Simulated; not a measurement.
# Na2N4P2, PBE: a self-consistent calculation at fixed positions

Program: an electronic-structure code (development build), plane waves with its own PAW datasets. The cell matches entry 1537232 of the Crystallography Open Database, at 0.982 times its volume per atom.

## Input

Lengths are in Å, energies in eV and positions fractional. Keys for the starting density, mixing and convergence are left out.

```yaml
crystal:
  lattice:
    - [-2.471245, 2.471245, 3.467229]
    - [2.471245, -2.471245, 3.467229]
    - [2.471245, 2.471245, -3.467229]
  atoms:
    - { symbol: Na, position: [0.5, 0.5, 0.0] }
    - { symbol: Na, position: [0.25, 0.75, 0.5] }
    - { symbol: "N", position: [0.375, 0.2489, 0.3739] }
    - { symbol: "N", position: [0.7511, 0.125, 0.1261] }
    - { symbol: "N", position: [0.875, 0.0011, 0.6261] }
    - { symbol: "N", position: [0.9989, 0.625, 0.8739] }
    - { symbol: P, position: [0.0, 0.0, 0.0] }
    - { symbol: P, position: [0.75, 0.25, 0.5] }
kpoints:
  mp_grid: { grid: [5, 5, 5], shift: [0.5, 0.5, 0.5] }
magnetization:
  spin_polarized: false
scf:
  occupations: { method: fermi_dirac }
  lower_state_search: "off"
hamiltonian:
  pseudopotentials: { kind: paw }
  xc: pbe
basis:
  ecutwfc: 420
```

## Result

- Free energy: -6024.9992 eV per cell, -753.1249 eV per atom (its zero depends on the PAW datasets)
- Energy extrapolated to zero smearing: -6024.9992 eV per cell
- Valence electrons: 48
- k-points at the start of the run: 18
- Spin: not polarised

Electrons near each atom are the smooth valence density's integral over a sphere (radii in Å: Na 1.40, N 1.02, P 1.39). The spheres may overlap, only waves up to 11 Å⁻¹ are summed, and the values aren't ionic charges.

| Atom | Electrons |
|---|---|
| Na 1 | 8.49 |
| Na 2 | 8.49 |
| N 3 | 5.38 |
| N 4 | 5.38 |
| N 5 | 5.38 |
| N 6 | 5.38 |
| P 7 | 7.85 |
| P 8 | 7.85 |

Long-wave Fourier components of the smooth valence density, as its integral over the cell times exp(-iG·r), in electrons:

| h k l | d, Å | Re | Im |
|---|---|---|---|
| 0 1 0 | 4.025 | -0.64 | 0.64 |
| 0 1 -1 | 4.025 | -0.64 | -0.64 |
| 1 0 0 | 4.025 | -0.64 | -0.64 |
| 1 0 -1 | 4.025 | -0.64 | 0.64 |
| 1 -1 1 | 2.471 | 8.17 | 0.00 |
| 1 -1 -1 | 2.471 | 8.17 | 0.00 |
| 0 2 -1 | 2.461 | 13.9 | -8.30 |
| 1 1 0 | 2.461 | 13.9 | 8.30 |
| 1 1 -2 | 2.461 | 13.9 | 8.30 |
| 2 0 -1 | 2.461 | 13.9 | -8.30 |
| 0 1 1 | 2.106 | -10.7 | -4.09 |
| 0 1 -2 | 2.106 | -4.09 | 10.7 |
| 1 0 1 | 2.106 | -4.09 | 10.7 |
| 1 0 -2 | 2.106 | -10.7 | -4.09 |

This state isn't known to be the ground state.
